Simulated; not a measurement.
# BeBr4, revPBE: a self-consistent calculation at fixed positions

Program: an electronic-structure code (development build), plane waves with its own PAW datasets. The system is an isolated atom, molecule or cluster in a periodic box.

## Input

Lengths are in Å, energies in eV and positions fractional. Keys for the starting density, mixing and convergence are left out.

```yaml
crystal:
  lattice:
    - [11.620089, 0.0, 0.0]
    - [0.0, 11.548113, 0.0]
    - [0.0, 0.0, 11.093233]
  atoms:
    - { symbol: Be, position: [0.508946824, 0.477326569, 0.513168012] }
    - { symbol: Br, position: [0.6484853, 0.420919906, 0.631790664] }
    - { symbol: Br, position: [0.3515147, 0.489473642, 0.610865719] }
    - { symbol: Br, position: [0.488475032, 0.353705585, 0.368209336] }
    - { symbol: Br, position: [0.553829278, 0.646294415, 0.444495847] }
kpoints:
  mp_grid: { grid: [1, 1, 1], shift: [0.0, 0.0, 0.0] }
magnetization:
  spin_polarized: false
scf:
  occupations: { method: fermi_dirac }
  lower_state_search: "off"
hamiltonian:
  pseudopotentials: { kind: paw }
  xc: revpbe
basis:
  ecutwfc: 420
```

## Result

- Free energy: -11245.9111 eV per cell, -2249.1822 eV per atom (its zero depends on the PAW datasets)
- Energy extrapolated to zero smearing: -11245.6967 eV per cell
- Valence electrons: 30
- k-points at the start of the run: 1
- Spin: not polarised

Electrons near each atom are the smooth valence density's integral over a sphere (radii in Å: Be 1.31, Br 1.40). The spheres may overlap, only waves up to 11 Å⁻¹ are summed, and the values aren't ionic charges.

| Atom | Electrons |
|---|---|
| Be 1 | 2.33 |
| Br 2 | 5.94 |
| Br 3 | 5.96 |
| Br 4 | 5.95 |
| Br 5 | 5.95 |

Long-wave Fourier components of the smooth valence density, as its integral over the cell times exp(-iG·r), in electrons:

| h k l | d, Å | Re | Im |
|---|---|---|---|
| 1 0 0 | 11.620 | -22.4 | 1.81 |
| 0 1 0 | 11.548 | -22.1 | -3.83 |
| 0 0 1 | 11.093 | -21.8 | 2.11 |
| 1 1 0 | 8.191 | 15.9 | 2.02 |
| 1 -1 0 | 8.191 | 15.7 | -2.98 |
| 1 0 1 | 8.024 | 16.4 | 0.05 |
| 1 0 -1 | 8.024 | 16.6 | -2.57 |
| 0 1 1 | 8.000 | 16.5 | -2.78 |
| 0 1 -1 | 8.000 | 15.5 | 5.26 |
| 1 1 1 | 6.589 | -10.9 | 2.73 |
| 1 1 -1 | 6.589 | -11.6 | -3.35 |
| 1 -1 1 | 6.589 | -12.7 | -0.61 |
| 1 -1 -1 | 6.589 | -11.3 | 2.08 |
| 2 0 0 | 5.810 | 7.86 | -2.79 |

This state isn't known to be the ground state.
